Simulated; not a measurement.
# Tb2Mn2P2F2, r2SCAN: a self-consistent calculation at fixed positions

Program: an electronic-structure code (development build), plane waves with its own PAW datasets. The cell is a known structure type with other elements put in, at an estimated volume. It was generated, and needn't be a real material.

## Input

Lengths are in Å, energies in eV and positions fractional. Keys for the starting density, mixing and convergence are left out.

```yaml
crystal:
  lattice:
    - [3.94701804, 0.0, 0.0]
    - [0.0, 3.94701804, 0.0]
    - [0.0, 0.0, 8.76802853]
  atoms:
    - { symbol: Tb, position: [0.5, 0.0, 0.16119] }
    - { symbol: Tb, position: [0.0, 0.5, 0.83881] }
    - { symbol: Mn, position: [0.0, 0.0, 0.5] }
    - { symbol: Mn, position: [0.5, 0.5, 0.5] }
    - { symbol: P, position: [0.0, 0.5, 0.3411] }
    - { symbol: P, position: [0.5, 0.0, 0.6589] }
    - { symbol: F, position: [0.0, 0.0, 0.0] }
    - { symbol: F, position: [0.5, 0.5, 0.0] }
kpoints:
  mp_grid: { grid: [5, 5, 2], shift: [0.0, 0.0, 0.5] }
magnetization:
  spin_polarized: false
scf:
  occupations: { method: fermi_dirac }
  lower_state_search: standard
hamiltonian:
  pseudopotentials: { kind: paw }
  xc: r2scan
basis:
  ecutwfc: 500
```

## Result

- Free energy: -30857.7651 eV per cell, -3857.2206 eV per atom (its zero depends on the PAW datasets)
- Energy extrapolated to zero smearing: -30857.5112 eV per cell
- Valence electrons: 92
- k-points at the start of the run: 25 (the crystal's symmetry wasn't imposed)
- Spin: not polarised

Electrons near each atom are the smooth valence density's integral over a sphere (radii in Å: Tb 1.40, Mn 1.40, P 1.39, F 0.96). The spheres may overlap, only waves up to 11 Å⁻¹ are summed, and the values aren't ionic charges.

| Atom | Electrons |
|---|---|
| Tb 1 | 16.73 |
| Tb 2 | 16.73 |
| Mn 3 | 14.62 |
| Mn 4 | 14.62 |
| P 5 | 4.72 |
| P 6 | 4.72 |
| F 7 | 6.77 |
| F 8 | 6.77 |

Long-wave Fourier components of the smooth valence density, as its integral over the cell times exp(-iG·r), in electrons:

| h k l | d, Å | Re | Im |
|---|---|---|---|
| 0 0 1 | 8.768 | -1.28 | 0.00 |
| 0 0 2 | 4.384 | 22.0 | 0.00 |
| 0 1 1 | 3.599 | 0.00 | -18.0 |
| 0 1 -1 | 3.599 | 0.00 | 18.0 |
| 1 0 1 | 3.599 | 0.00 | 18.0 |
| 1 0 -1 | 3.599 | 0.00 | -18.0 |
| 0 1 2 | 2.933 | 0.00 | -23.6 |
| 0 1 -2 | 2.933 | 0.00 | 23.6 |
| 1 0 2 | 2.933 | 0.00 | 23.6 |
| 1 0 -2 | 2.933 | 0.00 | -23.6 |
| 0 0 3 | 2.923 | -29.0 | 0.00 |
| 1 1 0 | 2.791 | 5.32 | 0.00 |
| 1 -1 0 | 2.791 | 5.32 | 0.00 |
| 1 1 1 | 2.659 | -18.8 | 0.00 |

This state isn't known to be the ground state.
